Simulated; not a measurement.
# Cd3Tm3Ga3, r2SCAN: a self-consistent calculation at fixed positions

Program: an electronic-structure code (development build), plane waves with its own PAW datasets. The cell is a known structure type with other elements put in, then strained and with its atoms displaced. It was generated, and needn't be a real material.

## Input

Lengths are in Å, energies in eV and positions fractional. Keys for the starting density, mixing and convergence are left out.

```yaml
crystal:
  lattice:
    - [3.764112, 6.505619, 0.03647]
    - [-3.877659, 6.571175, 0.046464]
    - [-0.006091, 0.029182, 4.607111]
  atoms:
    - { symbol: Cd, position: [0.24144, 0.7552, 0.504249] }
    - { symbol: Cd, position: [0.758797, 0.994442, 0.49373] }
    - { symbol: Cd, position: [0.986105, 0.247412, 0.488395] }
    - { symbol: Tm, position: [0.571017, 0.438539, 0.027758] }
    - { symbol: Tm, position: [0.431351, 0.991695, 0.012875] }
    - { symbol: Tm, position: [0.99799, 0.579373, 0.012068] }
    - { symbol: Ga, position: [0.687272, 0.654637, 0.471716] }
    - { symbol: Ga, position: [0.32878, 0.336605, 0.498179] }
    - { symbol: Ga, position: [0.007305, 0.997701, 0.007519] }
kpoints:
  mp_grid: { grid: [3, 3, 4], shift: [0.0, 0.5, 0.5] }
magnetization:
  spin_polarized: false
scf:
  occupations: { method: fermi_dirac, width: 0.085 }
  lower_state_search: standard
hamiltonian:
  pseudopotentials: { kind: paw }
  xc: r2scan
basis:
  ecutwfc: 500
```

## Result

- Free energy: -74945.0557 eV per cell, -8327.2284 eV per atom (its zero depends on the PAW datasets)
- Energy extrapolated to zero smearing: -74944.6443 eV per cell
- Valence electrons: 168
- k-points at the start of the run: 18
- Spin: not polarised

Electrons near each atom are the smooth valence density's integral over a sphere (radii in Å: Cd 1.40, Tm 1.40, Ga 1.40). The spheres may overlap, only waves up to 11 Å⁻¹ are summed, and the values aren't ionic charges.

| Atom | Electrons |
|---|---|
| Cd 1 | 18.72 |
| Cd 2 | 18.73 |
| Cd 3 | 18.73 |
| Tm 4 | 20.75 |
| Tm 5 | 20.74 |
| Tm 6 | 20.79 |
| Ga 7 | 12.00 |
| Ga 8 | 11.94 |
| Ga 9 | 11.92 |

Long-wave Fourier components of the smooth valence density, as its integral over the cell times exp(-iG·r), in electrons:

| h k l | d, Å | Re | Im |
|---|---|---|---|
| 0 1 0 | 6.647 | 1.32 | 3.67 |
| 1 0 0 | 6.548 | 4.91 | 2.11 |
| 1 1 0 | 6.537 | 3.74 | -0.81 |
| 0 0 1 | 4.607 | -4.02 | -10.3 |
| 1 -1 0 | 3.820 | -4.48 | -1.06 |
| 1 2 0 | 3.814 | -6.77 | -0.50 |
| 0 1 1 | 3.802 | -9.52 | 5.42 |
| 1 1 1 | 3.788 | -12.4 | -1.90 |
| 1 0 1 | 3.775 | -8.70 | 0.15 |
| 0 1 -1 | 3.771 | -8.40 | 0.21 |
| 1 0 -1 | 3.760 | -15.5 | -3.60 |
| 2 1 0 | 3.758 | -1.16 | -0.98 |
| 1 1 -1 | 3.744 | -7.99 | -2.37 |
| 0 2 0 | 3.324 | 24.7 | 0.65 |

This state isn't known to be the ground state.
